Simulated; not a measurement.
# HfS, a composed functional: a self-consistent calculation at fixed positions

Program: an electronic-structure code (development build), plane waves with its own PAW datasets. The cell is a known structure type with other elements put in, then strained and with its atoms displaced. It was generated, and needn't be a real material.

## Input

Lengths are in Å, energies in eV and positions fractional. Keys for the starting density, mixing and convergence are left out.

```yaml
crystal:
  lattice:
    - [-0.012068, 2.61736, 2.626194]
    - [2.620463, -0.018058, 2.632184]
    - [2.608798, 2.611685, -0.006394]
  atoms:
    - { symbol: Hf, position: [0.014777, 0.943318, 0.037255] }
    - { symbol: S, position: [0.582092, 0.51832, 0.447516] }
kpoints:
  mp_grid: { grid: [6, 6, 6], shift: [0.0, 0.0, 0.5] }
magnetization:
  spin_polarized: false
scf:
  occupations: { method: fermi_dirac }
  lower_state_search: "off"
hamiltonian:
  pseudopotentials: { kind: paw }
  xc: { exchange: slater, correlation: pbe }
basis:
  ecutwfc: 420
```

## Result

- Free energy: -16248.3517 eV per cell, -8124.1759 eV per atom (its zero depends on the PAW datasets)
- Energy extrapolated to zero smearing: -16248.3293 eV per cell
- Valence electrons: 32
- k-points at the start of the run: 108
- Spin: not polarised

Electrons near each atom are the smooth valence density's integral over a sphere (radii in Å: Hf 1.40, S 1.32). The spheres may overlap, only waves up to 11 Å⁻¹ are summed, and the values aren't ionic charges.

| Atom | Electrons |
|---|---|
| Hf 1 | 24.19 |
| S 2 | 5.66 |

Long-wave Fourier components of the smooth valence density, as its integral over the cell times exp(-iG·r), in electrons:

| h k l | d, Å | Re | Im |
|---|---|---|---|
| 0 1 0 | 3.045 | 13.8 | 6.49 |
| 1 0 0 | 3.036 | 15.2 | -0.27 |
| 0 0 1 | 3.027 | 14.5 | -4.98 |
| 1 1 1 | 3.018 | 14.9 | 1.33 |
| 1 1 0 | 2.632 | 16.8 | 2.98 |
| 1 0 1 | 2.623 | 16.8 | -5.42 |
| 0 1 1 | 2.621 | 17.5 | 2.33 |
| 0 1 -1 | 1.863 | 9.69 | 5.89 |
| 1 -1 0 | 1.863 | 10.5 | -5.05 |
| 1 0 -1 | 1.857 | 11.3 | 1.12 |
| 1 2 1 | 1.857 | 10.7 | 3.89 |
| 2 1 1 | 1.854 | 11.3 | -1.11 |
| 1 1 2 | 1.846 | 11.3 | -2.21 |
| 1 2 0 | 1.589 | 7.09 | 5.04 |

This state isn't known to be the ground state.
